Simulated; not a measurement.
# OH2, HSE06: a self-consistent calculation at fixed positions

Program: an electronic-structure code (development build), plane waves with its own PAW datasets. The system is an isolated atom, molecule or cluster in a periodic box.

## Input

Lengths are in Å, energies in eV and positions fractional. Keys for the starting density, mixing and convergence are left out.

```yaml
crystal:
  lattice:
    - [11.215842, 0.0, 0.0]
    - [0.0, 11.848773, 0.0]
    - [0.0, 0.0, 11.562733]
  atoms:
    - { symbol: O, position: [0.524096946, 0.520399923, 0.529752117] }
    - { symbol: H, position: [0.475903054, 0.450481548, 0.538374383] }
    - { symbol: H, position: [0.517882987, 0.549518452, 0.461625617] }
kpoints:
  mp_grid: { grid: [1, 1, 1], shift: [0, 0, 0] }
magnetization:
  spin_polarized: false
scf:
  occupations: { method: gaussian, width: 0.0504 }
hamiltonian:
  pseudopotentials: { kind: paw }
  xc: hse06
basis:
  ecutwfc: 420
```

## Result

- Free energy: -598.7312 eV per cell, -199.5771 eV per atom (its zero depends on the PAW datasets)
- Valence electrons: 8
- k-points at the start of the run: 1
- Spin: not polarised

Electrons near each atom are the smooth valence density's integral over a sphere (radii in Å: O 0.95, H 0.66). The spheres may overlap, only waves up to 11 Å⁻¹ are summed, and the values aren't ionic charges.

| Atom | Electrons |
|---|---|
| O 1 | 6.07 |
| H 2 | 0.98 |
| H 3 | 1.37 |

Long-wave Fourier components of the smooth valence density, as its integral over the cell times exp(-iG·r), in electrons:

| h k l | d, Å | Re | Im |
|---|---|---|---|
| 0 1 0 | 11.849 | -7.69 | 0.83 |
| 0 0 1 | 11.563 | -7.65 | 1.21 |
| 1 0 0 | 11.216 | -7.68 | 0.95 |
| 0 1 1 | 8.275 | 7.27 | -1.96 |
| 0 1 -1 | 8.275 | 7.44 | 0.38 |
| 1 1 0 | 8.145 | 7.24 | -1.72 |
| 1 -1 0 | 8.145 | 7.54 | -0.12 |
| 1 0 1 | 8.051 | 7.20 | -2.08 |
| 1 0 -1 | 8.051 | 7.48 | 0.25 |
| 1 1 1 | 6.659 | -6.70 | 2.75 |
| 1 1 -1 | 6.659 | -7.14 | 0.55 |
| 1 -1 1 | 6.659 | -7.15 | 1.27 |
| 1 -1 -1 | 6.659 | -7.26 | -1.02 |
| 0 2 0 | 5.924 | 6.85 | -1.53 |

This state isn't known to be the ground state.
